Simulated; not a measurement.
# Rb2Au2S2Ag6Sn2, PBE: a self-consistent calculation at fixed positions

Program: an electronic-structure code (development build), plane waves with its own PAW datasets. The cell is a stack of two films. It was generated, and needn't be a real material.

## Input

Lengths are in Å, energies in eV and positions fractional. Keys for the starting density, mixing and convergence are left out.

```yaml
crystal:
  lattice:
    - [5.513693, -0.046333, 0.073124]
    - [-0.056399, 7.056383, 0.074254]
    - [0.123307, 0.102864, 9.67798]
  atoms:
    - { symbol: Rb, position: [0.834885, 0.524437, 0.126351] }
    - { symbol: Rb, position: [0.501341, 0.011435, 0.284658] }
    - { symbol: Au, position: [0.105111, 0.821422, 0.459184] }
    - { symbol: Au, position: [0.082054, 0.269622, 0.450341] }
    - { symbol: S, position: [0.342739, 0.54444, 0.339366] }
    - { symbol: S, position: [0.063167, 0.070941, 0.045631] }
    - { symbol: Ag, position: [0.180962, 0.772822, 0.795251] }
    - { symbol: Ag, position: [0.653689, 0.76347, 0.801989] }
    - { symbol: Ag, position: [0.69859, 0.346995, 0.861956] }
    - { symbol: Ag, position: [0.169981, 0.38732, 0.853649] }
    - { symbol: Ag, position: [0.407591, 0.092055, 0.64204] }
    - { symbol: Ag, position: [0.880768, 0.518439, 0.602245] }
    - { symbol: Sn, position: [0.436947, 0.51945, 0.604269] }
    - { symbol: Sn, position: [0.944552, 0.109222, 0.68646] }
kpoints:
  mp_grid: { grid: [3, 3, 2], shift: [0.5, 0.0, 0.0] }
magnetization:
  spin_polarized: false
scf:
  occupations: { method: fermi_dirac }
  lower_state_search: "off"
hamiltonian:
  pseudopotentials: { kind: paw }
  xc: pbe
basis:
  ecutwfc: 420
```

## Result

- Free energy: -92227.8687 eV per cell, -6587.7049 eV per atom (its zero depends on the PAW datasets)
- Energy extrapolated to zero smearing: -92227.8120 eV per cell
- Valence electrons: 210
- k-points at the start of the run: 10
- Spin: not polarised

Electrons near each atom are the smooth valence density's integral over a sphere (radii in Å: Rb 1.40, Au 1.40, S 1.32, Ag 1.40, Sn 1.40). The spheres may overlap, only waves up to 11 Å⁻¹ are summed, and the values aren't ionic charges.

| Atom | Electrons |
|---|---|
| Rb 1 | 7.47 |
| Rb 2 | 7.47 |
| Au 3 | 17.74 |
| Au 4 | 17.89 |
| S 5 | 5.24 |
| S 6 | 5.03 |
| Ag 7 | 18.04 |
| Ag 8 | 18.01 |
| Ag 9 | 18.05 |
| Ag 10 | 18.05 |
| Ag 11 | 18.06 |
| Ag 12 | 18.27 |
| Sn 13 | 12.30 |
| Sn 14 | 12.34 |

Long-wave Fourier components of the smooth valence density, as its integral over the cell times exp(-iG·r), in electrons:

| h k l | d, Å | Re | Im |
|---|---|---|---|
| 0 0 1 | 9.674 | -36.0 | 77.9 |
| 0 1 0 | 7.054 | -19.4 | -6.67 |
| 0 1 1 | 5.759 | -8.30 | -12.3 |
| 0 1 -1 | 5.643 | -5.93 | 11.7 |
| 1 0 0 | 5.512 | 24.4 | -16.5 |
| 1 0 1 | 4.844 | -16.6 | 18.2 |
| 0 0 2 | 4.837 | -14.5 | 14.8 |
| 1 0 -1 | 4.736 | -8.45 | 23.1 |
| 1 -1 0 | 4.379 | -8.94 | -10.2 |
| 1 1 0 | 4.308 | -5.39 | -21.9 |
| 0 1 2 | 4.030 | -13.6 | -21.4 |
| 1 -1 1 | 4.001 | 1.93 | 5.94 |
| 1 1 1 | 3.986 | 9.12 | 4.18 |
| 1 -1 -1 | 3.978 | -3.11 | 9.98 |

This state isn't known to be the ground state.
